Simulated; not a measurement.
# As2Cl2Na2, a composed functional: a self-consistent calculation at fixed positions

Program: an electronic-structure code (development build), plane waves with its own PAW datasets. The cell is a known structure type with other elements put in, then strained and with its atoms displaced. It was generated, and needn't be a real material.

## Input

Lengths are in Å, energies in eV and positions fractional. Keys for the starting density, mixing and convergence are left out.

```yaml
crystal:
  lattice:
    - [3.928727, 0.043737, -0.08405]
    - [0.043737, 3.843112, 0.008341]
    - [-0.176773, 0.017544, 8.490915]
  atoms:
    - { symbol: As, position: [0.988451, 0.010984, 0.983718] }
    - { symbol: As, position: [0.486433, 0.500354, 0.998648] }
    - { symbol: Cl, position: [0.502489, 0.001522, 0.629755] }
    - { symbol: Cl, position: [0.007559, 0.516901, 0.366837] }
    - { symbol: Na, position: [0.46976, 0.005459, 0.254787] }
    - { symbol: Na, position: [0.006075, 0.485889, 0.753401] }
kpoints:
  mp_grid: { grid: [3, 3, 1], shift: [0, 0, 0] }
magnetization:
  spin_polarized: false
scf:
  occupations: { method: gaussian, width: 0.0628 }
hamiltonian:
  pseudopotentials: { kind: paw }
  xc:
    exchange: pbe
    correlation: pbe
    exx: { coeff: 0.448, omega: 0.311 }
basis:
  ecutwfc: 420
```

## Result

The hybrid ran on the mesh above. Its free energy and density were then corrected to a 5×5×2 mesh, by adding the change that a PBE run showed between the two meshes.

- Free energy: -14853.8822 eV per cell, -2475.6470 eV per atom (its zero depends on the PAW datasets)
- Valence electrons: 62
- k-points at the start of the run: 5
- Spin: not polarised

Electrons near each atom are the smooth valence density's integral over a sphere (radii in Å: As 1.40, Cl 1.28, Na 1.40). The spheres may overlap, only waves up to 11 Å⁻¹ are summed, and the values aren't ionic charges.

| Atom | Electrons |
|---|---|
| As 1 | 13.79 |
| As 2 | 13.79 |
| Cl 3 | 6.18 |
| Cl 4 | 6.19 |
| Na 5 | 8.30 |
| Na 6 | 8.38 |

Long-wave Fourier components of the smooth valence density, as its integral over the cell times exp(-iG·r), in electrons:

| h k l | d, Å | Re | Im |
|---|---|---|---|
| 0 0 1 | 8.485 | 19.0 | 1.46 |
| 0 0 2 | 4.243 | 7.74 | 3.39 |
| 1 0 0 | 3.925 | 0.14 | -1.98 |
| 0 1 0 | 3.842 | 0.00 | -1.22 |
| 1 0 -1 | 3.621 | 1.75 | -8.59 |
| 0 1 1 | 3.507 | 0.30 | -7.69 |
| 1 0 1 | 3.507 | -0.95 | 8.53 |
| 0 1 -1 | 3.494 | -1.38 | 5.65 |
| 1 0 -2 | 2.944 | -0.63 | -7.22 |
| 0 1 2 | 2.855 | -0.31 | -4.50 |
| 0 1 -2 | 2.841 | 0.09 | 4.70 |
| 0 0 3 | 2.828 | 24.0 | 3.30 |
| 1 0 2 | 2.822 | -0.26 | 9.46 |
| 1 1 0 | 2.777 | -0.16 | 0.05 |

This state isn't known to be the ground state.
